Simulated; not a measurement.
# H7N4Na4, r2SCAN: a self-consistent calculation at fixed positions

Program: an electronic-structure code (development build), plane waves with its own PAW datasets. The cell is a crystal's, with a point defect. It was generated, and needn't be a real material.

## Input

Lengths are in Å, energies in eV and positions fractional. Keys for the starting density, mixing and convergence are left out.

```yaml
crystal:
  lattice:
    - [-4.468754, -0.000784, 4.003906]
    - [4.452182, 0.008143, 3.985509]
    - [-0.003071, 5.190929, 3.99948]
  atoms:
    - { symbol: H, position: [0.322195, 0.406131, 0.89496] }
    - { symbol: H, position: [0.29877, 0.208147, 0.122669] }
    - { symbol: H, position: [0.57711, 0.667737, 0.107509] }
    - { symbol: H, position: [0.792888, 0.711938, 0.879929] }
    - { symbol: H, position: [0.47119, 0.062304, 0.363021] }
    - { symbol: H, position: [0.142882, 0.590618, 0.403794] }
    - { symbol: H, position: [0.979361, 0.560711, 0.609955] }
    - { symbol: "N", position: [0.245056, 0.249078, 0.99275] }
    - { symbol: "N", position: [0.76224, 0.776312, 0.996671] }
    - { symbol: "N", position: [0.515398, 0.010744, 0.513742] }
    - { symbol: "N", position: [0.974283, 0.491548, 0.502329] }
    - { symbol: Na, position: [0.863691, 0.866707, 0.275777] }
    - { symbol: Na, position: [0.143046, 0.140458, 0.704025] }
    - { symbol: Na, position: [0.892927, 0.400831, 0.219558] }
    - { symbol: Na, position: [0.602671, 0.117813, 0.789105] }
kpoints:
  mp_grid: { grid: [4, 4, 4], shift: [0.0, 0.0, 0.0] }
magnetization:
  spin_polarized: true
scf:
  occupations: { method: fermi_dirac }
hamiltonian:
  pseudopotentials: { kind: paw }
  xc: r2scan
total_charge: 1
basis:
  ecutwfc: 500
```

## Result

- Free energy: -7607.7697 eV per cell, -507.1846 eV per atom (its zero depends on the PAW datasets)
- Energy extrapolated to zero smearing: -7607.7068 eV per cell
- Valence electrons: 62
- k-points at the start of the run: 36
- Spin: collinear
- Total spin moment of the cell: about 2.0 μB

Electrons near each atom are the smooth valence density's integral over a sphere (radii in Å: H 0.66, N 1.02, Na 1.40). The spheres may overlap, only waves up to 11 Å⁻¹ are summed, and the values aren't ionic charges. The spin moments are the program's own, from other spheres that don't overlap.

| Atom | Electrons | Spin moment, μB |
|---|---|---|
| H 1 | 1.43 | 0.00 |
| H 2 | 1.05 | 0.00 |
| H 3 | 1.02 | 0.00 |
| H 4 | 1.11 | 0.00 |
| H 5 | 0.90 | -0.01 |
| H 6 | 1.23 | 0.00 |
| H 7 | 1.10 | 0.00 |
| N 8 | 5.45 | 0.04 |
| N 9 | 5.30 | 0.05 |
| N 10 | 4.67 | 0.35 |
| N 11 | 5.40 | 0.04 |
| Na 12 | 8.35 | 0.00 |
| Na 13 | 8.32 | 0.00 |
| Na 14 | 8.33 | 0.01 |
| Na 15 | 8.37 | 0.00 |

Long-wave Fourier components of the smooth valence density, as its integral over the cell times exp(-iG·r), in electrons:

| h k l | d, Å | Re | Im |
|---|---|---|---|
| 0 0 1 | 5.187 | 0.71 | -0.03 |
| 1 0 1 | 5.170 | 7.68 | -9.72 |
| 1 0 0 | 5.170 | 10.1 | 9.70 |
| 0 1 1 | 5.160 | 10.7 | 9.77 |
| 0 1 0 | 5.148 | 8.73 | -10.1 |
| 1 -1 0 | 4.460 | 0.81 | -1.38 |
| 1 1 1 | 3.995 | -0.64 | 1.09 |
| 1 -1 -1 | 3.385 | 11.7 | 0.74 |
| 1 -1 1 | 3.379 | 12.8 | 0.99 |
| 1 1 2 | 3.168 | -22.9 | 0.79 |
| 1 1 0 | 3.162 | -22.5 | 1.63 |
| 0 1 2 | 2.992 | -11.1 | 10.1 |
| 1 0 2 | 2.992 | -11.3 | -12.2 |
| 1 0 -1 | 2.992 | -12.6 | 11.7 |

This state isn't known to be the ground state.
